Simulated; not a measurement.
# O6Li6Au, r2SCAN: a self-consistent calculation at fixed positions

Program: an electronic-structure code (development build), plane waves with its own PAW datasets. The cell is a known structure type with other elements put in, at an estimated volume. It was generated, and needn't be a real material.

## Input

Lengths are in Å, energies in eV and positions fractional. Keys for the starting density, mixing and convergence are left out.

```yaml
crystal:
  lattice:
    - [3.86114, 2.229232, 2.263544]
    - [-3.86114, 2.229232, 2.263544]
    - [0.0, -4.458464, 2.263544]
  atoms:
    - { symbol: O, position: [0.9366, 0.2212, 0.3198] }
    - { symbol: O, position: [0.3198, 0.9366, 0.2212] }
    - { symbol: O, position: [0.2212, 0.3198, 0.9366] }
    - { symbol: O, position: [0.0634, 0.7788, 0.6802] }
    - { symbol: O, position: [0.6802, 0.0634, 0.7788] }
    - { symbol: O, position: [0.7788, 0.6802, 0.0634] }
    - { symbol: Li, position: [0.5912, 0.2941, 0.0876] }
    - { symbol: Li, position: [0.0876, 0.5912, 0.2941] }
    - { symbol: Li, position: [0.2941, 0.0876, 0.5912] }
    - { symbol: Li, position: [0.4088, 0.7059, 0.9124] }
    - { symbol: Li, position: [0.9124, 0.4088, 0.7059] }
    - { symbol: Li, position: [0.7059, 0.9124, 0.4088] }
    - { symbol: Au, position: [0.0, 0.0, 0.0] }
kpoints:
  mp_grid: { grid: [4, 4, 4], shift: [0.0, 0.0, 0.0] }
magnetization:
  spin_polarized: false
scf:
  occupations: { method: tetrahedron }
  lower_state_search: "off"
hamiltonian:
  pseudopotentials: { kind: paw }
  xc: r2scan
basis:
  ecutwfc: 500
```

## Result

- Free energy: -17807.8630 eV per cell, -1369.8356 eV per atom (its zero depends on the PAW datasets)
- Valence electrons: 73
- k-points at the start of the run: 14
- Spin: not polarised

Electrons near each atom are the smooth valence density's integral over a sphere (radii in Å: O 0.95, Li 1.40, Au 1.40). The spheres may overlap, only waves up to 11 Å⁻¹ are summed, and the values aren't ionic charges.

| Atom | Electrons |
|---|---|
| O 1 | 5.79 |
| O 2 | 5.79 |
| O 3 | 5.79 |
| O 4 | 5.79 |
| O 5 | 5.79 |
| O 6 | 5.79 |
| Li 7 | 3.83 |
| Li 8 | 3.83 |
| Li 9 | 3.83 |
| Li 10 | 3.83 |
| Li 11 | 3.83 |
| Li 12 | 3.83 |
| Au 13 | 19.50 |

Long-wave Fourier components of the smooth valence density, as its integral over the cell times exp(-iG·r), in electrons:

| h k l | d, Å | Re | Im |
|---|---|---|---|
| 0 0 1 | 4.765 | 21.3 | 0.00 |
| 0 1 0 | 4.765 | 21.3 | 0.00 |
| 1 0 0 | 4.765 | 21.3 | 0.00 |
| 1 -1 0 | 3.861 | 7.58 | 0.00 |
| 0 1 -1 | 3.861 | 7.58 | 0.00 |
| 1 0 -1 | 3.861 | 7.58 | 0.00 |
| 0 1 1 | 3.027 | 5.48 | 0.00 |
| 1 0 1 | 3.027 | 5.48 | 0.00 |
| 1 1 0 | 3.027 | 5.48 | 0.00 |
| 1 -1 1 | 3.000 | 17.1 | 0.00 |
| 1 -1 -1 | 3.000 | 17.1 | 0.00 |
| 1 1 -1 | 3.000 | 17.1 | 0.00 |
| 0 0 2 | 2.382 | 2.36 | 0.00 |
| 0 2 0 | 2.382 | 2.36 | 0.00 |

This state isn't known to be the ground state.
